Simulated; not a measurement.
# Rh2Te4, a composed functional: a self-consistent calculation at fixed positions

Program: an electronic-structure code (development build), plane waves with its own PAW datasets. The cell is a slab in vacuum. It was generated, and needn't be a real material.

## Input

Lengths are in Å, energies in eV and positions fractional. Keys for the starting density, mixing and convergence are left out.

```yaml
crystal:
  lattice:
    - [5.524242, 0.0, 0.0]
    - [0.291767, -3.805826, 0.0]
    - [0.0, 0.0, 22.36065465]
  atoms:
    - { symbol: Rh, position: [0.043382, 0.157432, 0.4287126] }
    - { symbol: Rh, position: [0.016311, 0.740975, 0.5678917] }
    - { symbol: Te, position: [0.236294, 0.692756, 0.38013198] }
    - { symbol: Te, position: [0.18996, 0.352289, 0.51272293] }
    - { symbol: Te, position: [0.759052, 0.748767, 0.46175762] }
    - { symbol: Te, position: [0.748788, 0.181652, 0.61986802] }
kpoints:
  mp_grid: { grid: [3, 5, 1], shift: [0.5, 0.0, 0.0] }
magnetization:
  spin_polarized: false
scf:
  occupations: { method: cold, width: 0.0351 }
  lower_state_search: "off"
hamiltonian:
  pseudopotentials: { kind: paw }
  xc: { exchange: { pbe: 0.25, b88: 0.75 }, correlation: lda }
efield:
  axis: 3
  dipole_correction: true
basis:
  ecutwfc: 420
```

## Result

- Free energy: -41148.5203 eV per cell, -6858.0867 eV per atom (its zero depends on the PAW datasets)
- Energy extrapolated to zero smearing: -41148.5204 eV per cell
- Valence electrons: 98
- k-points at the start of the run: 8
- Spin: not polarised

Electrons near each atom are the smooth valence density's integral over a sphere (radii in Å: Rh 1.40, Te 1.40). The spheres may overlap, only waves up to 11 Å⁻¹ are summed, and the values aren't ionic charges.

| Atom | Electrons |
|---|---|
| Rh 1 | 17.14 |
| Rh 2 | 16.81 |
| Te 3 | 14.37 |
| Te 4 | 14.91 |
| Te 5 | 14.24 |
| Te 6 | 14.11 |

Long-wave Fourier components of the smooth valence density, as its integral over the cell times exp(-iG·r), in electrons:

| h k l | d, Å | Re | Im |
|---|---|---|---|
| 0 0 1 | 22.361 | -84.6 | -2.81 |
| 0 0 2 | 11.180 | 51.5 | 5.06 |
| 0 0 3 | 7.454 | -14.4 | -6.34 |
| 0 0 4 | 5.590 | -11.4 | 6.52 |
| 1 0 0 | 5.508 | 35.4 | -4.45 |
| 1 0 1 | 5.348 | -47.1 | 3.52 |
| 1 0 -1 | 5.348 | -17.1 | 4.97 |
| 1 0 2 | 4.941 | 42.8 | -2.87 |
| 1 0 -2 | 4.941 | 3.51 | -4.55 |
| 0 0 5 | 4.472 | 19.9 | -5.75 |
| 1 0 3 | 4.430 | -21.5 | 2.95 |
| 1 0 -3 | 4.430 | -0.71 | 3.17 |
| 1 0 4 | 3.924 | -8.46 | -3.79 |
| 1 0 -4 | 3.924 | 6.63 | -1.38 |

This state isn't known to be the ground state.
